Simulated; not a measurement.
# Br6Ti2Cs2, PBEsol: a self-consistent calculation at fixed positions

Program: an electronic-structure code (development build), plane waves with its own PAW datasets. The cell is strained, with displaced atoms. It was generated, and needn't be a real material.

## Input

Lengths are in Å, energies in eV and positions fractional. Keys for the starting density, mixing and convergence are left out.

```yaml
crystal:
  lattice:
    - [3.627261, 6.571754, -0.039324]
    - [-3.735106, 6.634018, 0.023998]
    - [-0.052578, -0.007347, 6.309083]
  atoms:
    - { symbol: Br, position: [0.180728, 0.186813, 0.245561] }
    - { symbol: Br, position: [0.815067, 0.337694, 0.743592] }
    - { symbol: Br, position: [0.718604, 0.124953, 0.266712] }
    - { symbol: Br, position: [0.820173, 0.871418, 0.764006] }
    - { symbol: Br, position: [0.16547, 0.63962, 0.256888] }
    - { symbol: Br, position: [0.316121, 0.816071, 0.761099] }
    - { symbol: Ti, position: [0.042612, 0.993085, 0.949107] }
    - { symbol: Ti, position: [0.007854, 0.97485, 0.476369] }
    - { symbol: Cs, position: [0.348737, 0.307317, 0.765253] }
    - { symbol: Cs, position: [0.692053, 0.613061, 0.25149] }
kpoints:
  mp_grid: { grid: [3, 3, 3], shift: [0.5, 0.5, 0.5] }
magnetization:
  spin_polarized: false
scf:
  occupations: { method: fermi_dirac }
  lower_state_search: "off"
hamiltonian:
  pseudopotentials: { kind: paw }
  xc: pbesol
basis:
  ecutwfc: 420
```

## Result

- Free energy: -32549.8658 eV per cell, -3254.9866 eV per atom (its zero depends on the PAW datasets)
- Energy extrapolated to zero smearing: -32549.6699 eV per cell
- Valence electrons: 84
- k-points at the start of the run: 14
- Spin: not polarised

Electrons near each atom are the smooth valence density's integral over a sphere (radii in Å: Br 1.40, Ti 1.40, Cs 1.40). The spheres may overlap, only waves up to 11 Å⁻¹ are summed, and the values aren't ionic charges.

| Atom | Electrons |
|---|---|
| Br 1 | 6.07 |
| Br 2 | 6.11 |
| Br 3 | 6.24 |
| Br 4 | 6.14 |
| Br 5 | 6.09 |
| Br 6 | 6.36 |
| Ti 7 | 11.14 |
| Ti 8 | 11.01 |
| Cs 9 | 6.69 |
| Cs 10 | 6.68 |

Long-wave Fourier components of the smooth valence density, as the integral over the cell of the density times exp(-iG·r), in electrons:

| h k l | d, Å | Re | Im |
|---|---|---|---|
| 1 1 0 | 6.602 | 21.1 | 0.48 |
| 0 1 0 | 6.475 | 19.2 | -0.31 |
| 1 0 0 | 6.384 | 21.0 | -1.77 |
| 0 0 1 | 6.308 | 0.14 | 1.67 |
| 1 1 -1 | 4.567 | -0.59 | -6.54 |
| 1 1 1 | 4.555 | -2.04 | 0.68 |
| 0 1 1 | 4.550 | 0.66 | 3.61 |
| 1 0 -1 | 4.524 | -2.71 | -1.71 |
| 0 1 -1 | 4.488 | -0.77 | -5.03 |
| 1 0 1 | 4.452 | 0.81 | -3.99 |
| 1 2 0 | 3.806 | 17.1 | 7.30 |
| 2 1 0 | 3.750 | 17.1 | -0.28 |
| 1 -1 0 | 3.680 | 16.7 | -3.80 |
| 2 2 0 | 3.301 | 2.54 | -2.81 |

This state isn't known to be the ground state.
